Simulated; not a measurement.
# AuNaBa4O7, a composed functional: a self-consistent calculation at fixed positions

Program: an electronic-structure code (development build), plane waves with its own PAW datasets. The cell is a crystal's, with a point defect. It was generated, and needn't be a real material.

## Input

Lengths are in Å, energies in eV and positions fractional. Keys for the starting density, mixing and convergence are left out.

```yaml
crystal:
  lattice:
    - [-0.034682, 5.891556, 0.09766]
    - [6.140084, -0.034682, 0.046301]
    - [2.992704, 2.801887, -7.553759]
  atoms:
    - { symbol: Au, position: [0.989231, 0.978253, 0.014993] }
    - { symbol: Na, position: [0.494207, 0.504649, 0.00201] }
    - { symbol: Ba, position: [0.62258, 0.131204, 0.757058] }
    - { symbol: Ba, position: [0.119916, 0.626914, 0.758129] }
    - { symbol: Ba, position: [0.381017, 0.879972, 0.237441] }
    - { symbol: Ba, position: [0.882279, 0.375704, 0.248543] }
    - { symbol: O, position: [0.350837, 0.35183, 0.300067] }
    - { symbol: O, position: [0.258804, 0.267621, 0.477813] }
    - { symbol: O, position: [0.739432, 0.74251, 0.51112] }
    - { symbol: O, position: [0.235704, 0.245139, 0.996352] }
    - { symbol: O, position: [0.236478, 0.759935, 0.012293] }
    - { symbol: O, position: [0.75995, 0.758594, 0.996635] }
    - { symbol: O, position: [0.77241, 0.23964, 0.992152] }
kpoints:
  mp_grid: { grid: [3, 3, 3], shift: [0.5, 0.0, 0.5] }
magnetization:
  spin_polarized: false
scf:
  occupations: { method: fermi_dirac }
  lower_state_search: "off"
hamiltonian:
  pseudopotentials: { kind: paw }
  xc: { exchange: r2scan, correlation: pbesol }
basis:
  ecutwfc: 500
```

## Result

- Free energy: -42560.2189 eV per cell, -3273.8630 eV per atom (its zero depends on the PAW datasets)
- Energy extrapolated to zero smearing: -42560.1993 eV per cell
- Valence electrons: 110
- k-points at the start of the run: 14
- Spin: not polarised

Electrons near each atom are the smooth valence density's integral over a sphere (radii in Å: Au 1.40, Na 1.40, Ba 1.40, O 0.95). The spheres may overlap, only waves up to 11 Å⁻¹ are summed, and the values aren't ionic charges.

| Atom | Electrons |
|---|---|
| Au 1 | 18.20 |
| Na 2 | 8.60 |
| Ba 3 | 7.32 |
| Ba 4 | 7.32 |
| Ba 5 | 7.33 |
| Ba 6 | 7.32 |
| O 7 | 5.85 |
| O 8 | 5.78 |
| O 9 | 5.41 |
| O 10 | 5.64 |
| O 11 | 5.70 |
| O 12 | 5.70 |
| O 13 | 5.66 |

Long-wave Fourier components of the smooth valence density, as its integral over the cell times exp(-iG·r), in electrons:

| h k l | d, Å | Re | Im |
|---|---|---|---|
| 0 0 1 | 7.622 | 37.1 | -7.70 |
| 0 1 0 | 5.726 | 4.99 | -2.10 |
| 0 1 1 | 5.664 | 6.87 | 5.42 |
| 1 0 0 | 5.556 | 6.31 | -3.47 |
| 1 0 1 | 5.433 | 5.29 | 3.34 |
| 1 -1 0 | 4.275 | 16.2 | 0.23 |
| 1 1 1 | 4.225 | 16.2 | 1.59 |
| 0 1 -1 | 3.945 | 13.7 | 1.61 |
| 1 0 -1 | 3.912 | 15.4 | -0.46 |
| 0 1 2 | 3.885 | 15.6 | 1.20 |
| 0 0 2 | 3.811 | 28.0 | 0.89 |
| 1 0 2 | 3.785 | 12.7 | 0.78 |
| 1 1 0 | 3.751 | 8.23 | 7.58 |
| 1 -1 -1 | 3.750 | 7.53 | 5.78 |

This state isn't known to be the ground state.
